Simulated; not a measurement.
# Tl2Ge2La2, PBE: a self-consistent calculation at fixed positions

Program: an electronic-structure code (development build), plane waves with its own PAW datasets. The cell is a known structure type with other elements put in, at an estimated volume. It was generated, and needn't be a real material.

## Input

Lengths are in Å, energies in eV and positions fractional. Keys for the starting density, mixing and convergence are left out.

```yaml
crystal:
  lattice:
    - [4.646072, 0.0, 0.0]
    - [-2.323036, 4.023621, 0.0]
    - [0.0, 0.0, 8.549591]
  atoms:
    - { symbol: Tl, position: [0.3333, 0.6667, 0.25] }
    - { symbol: Tl, position: [0.6666, 0.3333, 0.75] }
    - { symbol: Ge, position: [0.3333, 0.6667, 0.75] }
    - { symbol: Ge, position: [0.6666, 0.3333, 0.25] }
    - { symbol: La, position: [0.0, 0.0, 0.0] }
    - { symbol: La, position: [0.0, 0.0, 0.5] }
kpoints:
  mp_grid: { grid: [5, 5, 2], shift: [0.0, 0.0, 0.5] }
magnetization:
  spin_polarized: false
scf:
  occupations: { method: fermi_dirac, width: 0.0118 }
  lower_state_search: "off"
hamiltonian:
  pseudopotentials: { kind: paw }
  xc: pbe
basis:
  ecutwfc: 420
```

## Result

- Free energy: -43980.6462 eV per cell, -7330.1077 eV per atom (its zero depends on the PAW datasets)
- Energy extrapolated to zero smearing: -43980.6424 eV per cell
- Valence electrons: 76
- k-points at the start of the run: 9
- Spin: not polarised

Electrons near each atom are the smooth valence density's integral over a sphere (radii in Å: Tl 1.40, Ge 1.40, La 1.40). The spheres may overlap, only waves up to 11 Å⁻¹ are summed, and the values aren't ionic charges.

| Atom | Electrons |
|---|---|
| Tl 1 | 11.50 |
| Tl 2 | 11.50 |
| Ge 3 | 12.93 |
| Ge 4 | 12.93 |
| La 5 | 8.11 |
| La 6 | 8.11 |

Long-wave Fourier components of the smooth valence density, as its integral over the cell times exp(-iG·r), in electrons:

| h k l | d, Å | Re | Im |
|---|---|---|---|
| 0 0 2 | 4.275 | -28.6 | 0.00 |
| 0 1 0 | 4.024 | -8.30 | 0.00 |
| 1 0 0 | 4.024 | -8.31 | -0.01 |
| 1 -1 0 | 4.024 | -8.31 | -0.01 |
| 0 1 1 | 3.641 | -4.17 | 0.00 |
| 0 1 -1 | 3.641 | 4.17 | 0.00 |
| 1 0 1 | 3.641 | 4.17 | 0.00 |
| 1 0 -1 | 3.641 | -4.17 | 0.00 |
| 1 -1 1 | 3.641 | -4.17 | 0.00 |
| 1 -1 -1 | 3.641 | 4.17 | 0.00 |
| 0 1 2 | 2.930 | 23.7 | 0.00 |
| 0 1 -2 | 2.930 | 23.7 | 0.00 |
| 1 0 2 | 2.930 | 23.8 | 0.01 |
| 1 0 -2 | 2.930 | 23.8 | 0.01 |

This state isn't known to be the ground state.
